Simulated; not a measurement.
# O4F2Cd2Bi2, PBE: a self-consistent calculation at fixed positions

Program: an electronic-structure code (development build), plane waves with its own PAW datasets. The cell is disordered. It was generated, and needn't be a real material.

## Input

Lengths are in Å, energies in eV and positions fractional. Keys for the starting density, mixing and convergence are left out.

```yaml
crystal:
  lattice:
    - [6.435638, 0.305133, -0.112709]
    - [-1.24418, 5.190369, 0.672214]
    - [0.379443, -0.8748, 5.164313]
  atoms:
    - { symbol: O, position: [0.584497, 0.337999, 0.670427] }
    - { symbol: O, position: [0.287496, 0.352688, 0.831437] }
    - { symbol: O, position: [0.080173, 0.53614, 0.047225] }
    - { symbol: O, position: [0.303876, 0.825181, 0.200803] }
    - { symbol: F, position: [0.09529, 0.138112, 0.123578] }
    - { symbol: F, position: [0.978113, 0.853932, 0.343467] }
    - { symbol: Cd, position: [0.582729, 0.257459, 0.164076] }
    - { symbol: Cd, position: [0.987063, 0.396134, 0.519893] }
    - { symbol: Bi, position: [0.338956, 0.880415, 0.701664] }
    - { symbol: Bi, position: [0.789431, 0.791992, 0.909533] }
kpoints:
  mp_grid: { grid: [3, 4, 4], shift: [0.5, 0.5, 0.5] }
magnetization:
  spin_polarized: false
scf:
  occupations: { method: fermi_dirac }
  lower_state_search: "off"
hamiltonian:
  pseudopotentials: { kind: paw }
  xc: pbe
basis:
  ecutwfc: 420
```

## Result

- Free energy: -45173.0541 eV per cell, -4517.3054 eV per atom (its zero depends on the PAW datasets)
- Energy extrapolated to zero smearing: -45172.9533 eV per cell
- Valence electrons: 108
- k-points at the start of the run: 24
- Spin: not polarised

Electrons near each atom are the smooth valence density's integral over a sphere (radii in Å: O 0.95, F 0.96, Cd 1.40, Bi 1.40). The spheres may overlap, only waves up to 11 Å⁻¹ are summed, and the values aren't ionic charges.

| Atom | Electrons |
|---|---|
| O 1 | 5.35 |
| O 2 | 5.28 |
| O 3 | 5.27 |
| O 4 | 5.31 |
| F 5 | 6.57 |
| F 6 | 6.58 |
| Cd 7 | 18.48 |
| Cd 8 | 18.40 |
| Bi 9 | 12.46 |
| Bi 10 | 12.53 |

Long-wave Fourier components of the smooth valence density, as its integral over the cell times exp(-iG·r), in electrons:

| h k l | d, Å | Re | Im |
|---|---|---|---|
| 1 0 0 | 6.325 | 7.72 | -1.59 |
| 0 1 0 | 5.278 | -3.73 | -11.1 |
| 0 0 1 | 5.240 | 6.13 | -2.51 |
| 1 -1 0 | 4.482 | -15.6 | -13.6 |
| 1 0 1 | 4.112 | -9.04 | -0.16 |
| 1 0 -1 | 3.963 | -17.6 | 6.26 |
| 0 1 -1 | 3.809 | 19.1 | 8.10 |
| 1 1 0 | 3.727 | -4.98 | 2.99 |
| 0 1 1 | 3.635 | -2.16 | -0.79 |
| 1 -1 1 | 3.523 | 6.94 | -2.94 |
| 1 -1 -1 | 3.300 | 26.0 | -8.82 |
| 2 0 0 | 3.163 | 14.4 | -5.00 |
| 1 1 -1 | 3.053 | -8.50 | 29.7 |
| 1 1 1 | 3.022 | 10.1 | 2.89 |

This state isn't known to be the ground state.
